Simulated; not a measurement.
# Mn2Cr4S8, r2SCAN: a self-consistent calculation at fixed positions

Program: an electronic-structure code (development build), plane waves with its own PAW datasets. The cell is a known structure type with other elements put in, then strained and with its atoms displaced. It was generated, and needn't be a real material.

## Input

Lengths are in Å, energies in eV and positions fractional. Keys for the starting density, mixing and convergence are left out.

```yaml
crystal:
  lattice:
    - [0.042651, 5.042163, 4.981632]
    - [5.042128, 0.006897, 5.017386]
    - [5.050317, 5.086107, -0.001293]
  atoms:
    - { symbol: Mn, position: [0.145578, 0.100441, 0.126507] }
    - { symbol: Mn, position: [0.896395, 0.890047, 0.8413] }
    - { symbol: Cr, position: [0.494293, 0.514762, 0.476867] }
    - { symbol: Cr, position: [0.975204, 0.496355, 0.520773] }
    - { symbol: Cr, position: [0.50474, 0.461615, 0.004766] }
    - { symbol: Cr, position: [0.500935, 0.99323, 0.5051] }
    - { symbol: S, position: [0.270854, 0.210658, 0.287238] }
    - { symbol: S, position: [0.281665, 0.727708, 0.735071] }
    - { symbol: S, position: [0.255407, 0.259129, 0.726885] }
    - { symbol: S, position: [0.747655, 0.284496, 0.708561] }
    - { symbol: S, position: [0.705847, 0.270494, 0.254017] }
    - { symbol: S, position: [0.757803, 0.734175, 0.71332] }
    - { symbol: S, position: [0.264223, 0.724401, 0.243415] }
    - { symbol: S, position: [0.750512, 0.717267, 0.274345] }
kpoints:
  mp_grid: { grid: [3, 3, 3], shift: [0.0, 0.0, 0.0] }
magnetization:
  spin_polarized: false
scf:
  occupations: { method: methfessel_paxton, width: 0.0345 }
  lower_state_search: "off"
hamiltonian:
  pseudopotentials: { kind: paw }
  xc: r2scan
basis:
  ecutwfc: 500
```

## Result

- Free energy: -28585.9890 eV per cell, -2041.8564 eV per atom (its zero depends on the PAW datasets)
- Energy extrapolated to zero smearing: -28585.9884 eV per cell
- Valence electrons: 134
- k-points at the start of the run: 14
- Spin: not polarised

Electrons near each atom are the smooth valence density's integral over a sphere (radii in Å: Mn 1.40, Cr 1.40, S 1.32). The spheres may overlap, only waves up to 11 Å⁻¹ are summed, and the values aren't ionic charges.

| Atom | Electrons |
|---|---|
| Mn 1 | 14.47 |
| Mn 2 | 14.38 |
| Cr 3 | 13.52 |
| Cr 4 | 13.61 |
| Cr 5 | 13.27 |
| Cr 6 | 13.43 |
| S 7 | 5.46 |
| S 8 | 5.49 |
| S 9 | 5.41 |
| S 10 | 5.55 |
| S 11 | 5.45 |
| S 12 | 5.48 |
| S 13 | 5.47 |
| S 14 | 5.40 |

Long-wave Fourier components of the smooth valence density, as the integral over the cell of the density times exp(-iG·r), in electrons:

| h k l | d, Å | Re | Im |
|---|---|---|---|
| 0 0 1 | 5.826 | -13.1 | 1.35 |
| 1 1 1 | 5.825 | 8.49 | 1.99 |
| 0 1 0 | 5.814 | -6.83 | -0.83 |
| 1 0 0 | 5.759 | -9.28 | -0.61 |
| 1 0 1 | 5.060 | -2.63 | 2.42 |
| 0 1 1 | 5.025 | 0.82 | -3.36 |
| 1 1 0 | 5.000 | 3.12 | -2.49 |
| 1 1 2 | 3.584 | -23.3 | 1.31 |
| 0 1 -1 | 3.570 | 22.2 | -4.39 |
| 1 2 1 | 3.557 | -21.7 | -4.58 |
| 1 -1 0 | 3.548 | 22.0 | -8.55 |
| 2 1 1 | 3.544 | -23.0 | 5.04 |
| 1 0 -1 | 3.532 | 22.2 | -10.8 |
| 1 0 2 | 3.059 | -32.9 | -3.50 |

This state isn't known to be the ground state. Spin polarisation was switched off, and a magnetic state may lie much lower.
